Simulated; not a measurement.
# Rh2Bi4, r2SCAN: a self-consistent calculation at fixed positions

Program: an electronic-structure code (development build), plane waves with its own PAW datasets. The cell is a known structure type with other elements put in, then strained and with its atoms displaced. It was generated, and needn't be a real material.

## Input

Lengths are in Å, energies in eV and positions fractional. Keys for the starting density, mixing and convergence are left out.

```yaml
crystal:
  lattice:
    - [-3.233062, 3.533483, 3.045234]
    - [3.250269, -3.527522, 3.057984]
    - [3.226095, 3.520555, -3.038475]
  atoms:
    - { symbol: Rh, position: [0.372104, 0.359408, 0.025142] }
    - { symbol: Rh, position: [0.733385, 0.793134, 0.999813] }
    - { symbol: Bi, position: [0.631703, 0.125308, 0.793145] }
    - { symbol: Bi, position: [0.170852, 0.372181, 0.468242] }
    - { symbol: Bi, position: [0.32847, 0.754776, 0.136367] }
    - { symbol: Bi, position: [0.90775, 0.721857, 0.50887] }
kpoints:
  mp_grid: { grid: [4, 4, 4], shift: [0.5, 0.0, 0.5] }
magnetization:
  spin_polarized: false
scf:
  occupations: { method: gaussian, width: 0.0345 }
  lower_state_search: "off"
hamiltonian:
  pseudopotentials: { kind: paw }
  xc: r2scan
basis:
  ecutwfc: 500
```

## Result

- Free energy: -62472.3513 eV per cell, -10412.0586 eV per atom (its zero depends on the PAW datasets)
- Energy extrapolated to zero smearing: -62472.3497 eV per cell
- Valence electrons: 94
- k-points at the start of the run: 32
- Spin: not polarised

Electrons near each atom are the smooth valence density's integral over a sphere (radii in Å: Rh 1.40, Bi 1.40). The spheres may overlap, only waves up to 11 Å⁻¹ are summed, and the values aren't ionic charges.

| Atom | Electrons |
|---|---|
| Rh 1 | 16.69 |
| Rh 2 | 16.38 |
| Bi 3 | 12.92 |
| Bi 4 | 12.87 |
| Bi 5 | 13.21 |
| Bi 6 | 12.86 |

Long-wave Fourier components of the smooth valence density, as its integral over the cell times exp(-iG·r), in electrons:

| h k l | d, Å | Re | Im |
|---|---|---|---|
| 1 -1 0 | 4.776 | 13.6 | 9.94 |
| 0 0 1 | 4.766 | 16.0 | -1.49 |
| 1 0 0 | 4.620 | -9.33 | -1.46 |
| 0 1 -1 | 4.611 | -5.24 | -5.22 |
| 0 1 0 | 4.455 | -6.46 | 8.63 |
| 1 0 -1 | 4.429 | -11.5 | 5.36 |
| 1 -1 1 | 3.527 | 13.8 | 1.30 |
| 1 -1 -1 | 3.238 | 4.36 | 10.4 |
| 1 1 -1 | 3.052 | 14.7 | 7.65 |
| 1 -2 1 | 2.765 | 24.6 | 2.34 |
| 1 0 1 | 2.765 | -33.4 | 1.03 |
| 2 -1 0 | 2.763 | 11.3 | -1.75 |
| 0 1 -2 | 2.755 | -23.7 | 5.31 |
| 1 -2 0 | 2.657 | -14.7 | -2.83 |

This state isn't known to be the ground state.
